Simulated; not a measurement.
# CaF6Pd, PBE: a self-consistent calculation at fixed positions

Program: an electronic-structure code (development build), plane waves with its own PAW datasets. The cell matches entry 1537399 of the Crystallography Open Database, at 0.990 times its volume per atom.

## Input

Lengths are in Å, energies in eV and positions fractional. Keys for the starting density, mixing and convergence are left out.

```yaml
crystal:
  lattice:
    - [2.586203, 4.479433, 0.0]
    - [-2.586203, 4.479433, 0.0]
    - [-2.586203, 1.493141, 4.846843]
  atoms:
    - { symbol: Ca, position: [0.5, 0.0, 0.5] }
    - { symbol: F, position: [0.249, 0.846, 0.79] }
    - { symbol: F, position: [0.905, 0.459, 0.79] }
    - { symbol: F, position: [0.636, 0.115, 0.79] }
    - { symbol: F, position: [0.751, 0.154, 0.21] }
    - { symbol: F, position: [0.095, 0.541, 0.21] }
    - { symbol: F, position: [0.364, 0.885, 0.21] }
    - { symbol: Pd, position: [0.0, 0.0, 0.0] }
kpoints:
  mp_grid: { grid: [4, 5, 4], shift: [0.5, 0.5, 0.0] }
magnetization:
  spin_polarized: false
scf:
  occupations: { method: fermi_dirac }
  lower_state_search: "off"
hamiltonian:
  pseudopotentials: { kind: paw }
  xc: pbe
basis:
  ecutwfc: 420
```

## Result

- Free energy: -13641.3297 eV per cell, -1705.1662 eV per atom (its zero depends on the PAW datasets)
- Energy extrapolated to zero smearing: -13641.3297 eV per cell
- Valence electrons: 70
- k-points at the start of the run: 40
- Spin: not polarised

Electrons near each atom are the smooth valence density's integral over a sphere (radii in Å: Ca 1.40, F 0.96, Pd 1.40). The spheres may overlap, only waves up to 11 Å⁻¹ are summed, and the values aren't ionic charges.

| Atom | Electrons |
|---|---|
| Ca 1 | 8.66 |
| F 2 | 6.73 |
| F 3 | 6.73 |
| F 4 | 6.73 |
| F 5 | 6.73 |
| F 6 | 6.73 |
| F 7 | 6.73 |
| Pd 8 | 18.39 |

Long-wave Fourier components of the smooth valence density, as its integral over the cell times exp(-iG·r), in electrons:

| h k l | d, Å | Re | Im |
|---|---|---|---|
| 0 0 1 | 4.847 | 16.7 | 0.00 |
| 0 1 1 | 4.281 | 8.98 | 0.00 |
| 1 0 0 | 4.281 | 8.98 | 0.00 |
| 1 1 0 | 4.281 | 8.98 | 0.00 |
| 1 0 -1 | 3.814 | 23.9 | 0.00 |
| 0 1 0 | 3.814 | 23.9 | 0.00 |
| 1 1 1 | 3.814 | 23.9 | 0.00 |
| 0 1 2 | 2.823 | 13.3 | 0.00 |
| 1 0 1 | 2.823 | 13.3 | 0.00 |
| 1 1 -1 | 2.823 | 13.3 | 0.00 |
| 1 2 1 | 2.586 | 0.69 | 0.00 |
| 1 -1 -1 | 2.586 | 0.69 | 0.00 |
| 2 1 0 | 2.586 | 0.69 | 0.00 |
| 0 1 -1 | 2.439 | 4.66 | 0.00 |

This state isn't known to be the ground state.
